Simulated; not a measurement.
# Bi4Cm4, PBE: a self-consistent calculation at fixed positions

Program: an electronic-structure code (development build), plane waves with its own PAW datasets. The cell is disordered. It was generated, and needn't be a real material.

## Input

Lengths are in Å, energies in eV and positions fractional. Keys for the starting density, mixing and convergence are left out.

```yaml
crystal:
  lattice:
    - [6.994977, 0.516232, 0.401761]
    - [-0.18757, 7.202207, -0.328353]
    - [0.441423, -0.439443, 5.511006]
  atoms:
    - { symbol: Bi, position: [0.829465, 0.366015, 0.751483] }
    - { symbol: Bi, position: [0.732862, 0.960701, 0.609802] }
    - { symbol: Bi, position: [0.481813, 0.738322, 0.956312] }
    - { symbol: Bi, position: [0.627929, 0.577134, 0.394021] }
    - { symbol: Cm, position: [0.588045, 0.154669, 0.167541] }
    - { symbol: Cm, position: [0.349264, 0.33312, 0.741798] }
    - { symbol: Cm, position: [0.11272, 0.108801, 0.31119] }
    - { symbol: Cm, position: [0.025747, 0.679036, 0.068419] }
kpoints:
  mp_grid: { grid: [3, 3, 4], shift: [0.0, 0.5, 0.0] }
magnetization:
  spin_polarized: false
scf:
  occupations: { method: fermi_dirac }
  lower_state_search: "off"
hamiltonian:
  pseudopotentials: { kind: paw }
  xc: pbe
basis:
  ecutwfc: 420
```

## Result

- Free energy: -114345.4382 eV per cell, -14293.1798 eV per atom (its zero depends on the PAW datasets)
- Energy extrapolated to zero smearing: -114344.1635 eV per cell
- Valence electrons: 132
- k-points at the start of the run: 19
- Spin: not polarised

Electrons near each atom are the smooth valence density's integral over a sphere (radii in Å: Bi 1.40, Cm 1.40). The spheres may overlap, only waves up to 11 Å⁻¹ are summed, and the values aren't ionic charges.

| Atom | Electrons |
|---|---|
| Bi 1 | 12.96 |
| Bi 2 | 12.94 |
| Bi 3 | 12.93 |
| Bi 4 | 12.94 |
| Cm 5 | 15.56 |
| Cm 6 | 15.52 |
| Cm 7 | 15.51 |
| Cm 8 | 15.50 |

Long-wave Fourier components of the smooth valence density, as its integral over the cell times exp(-iG·r), in electrons:

| h k l | d, Å | Re | Im |
|---|---|---|---|
| 0 1 0 | 7.140 | -2.17 | -9.84 |
| 1 0 0 | 6.952 | -12.4 | 15.2 |
| 0 0 1 | 5.450 | 7.08 | -2.00 |
| 1 1 0 | 5.144 | -2.53 | 3.72 |
| 1 -1 0 | 4.833 | 7.77 | -1.96 |
| 0 1 -1 | 4.641 | -12.5 | 28.9 |
| 1 0 1 | 4.607 | -4.25 | -17.0 |
| 0 1 1 | 4.077 | -0.53 | -1.30 |
| 1 0 -1 | 4.029 | 2.65 | -3.87 |
| 1 -1 1 | 4.004 | -42.9 | -8.70 |
| 1 1 1 | 3.751 | -7.79 | 5.86 |
| 1 1 -1 | 3.731 | 4.72 | 15.7 |
| 0 2 0 | 3.570 | -11.2 | -15.8 |
| 2 0 0 | 3.476 | 8.32 | -14.9 |

This state isn't known to be the ground state.
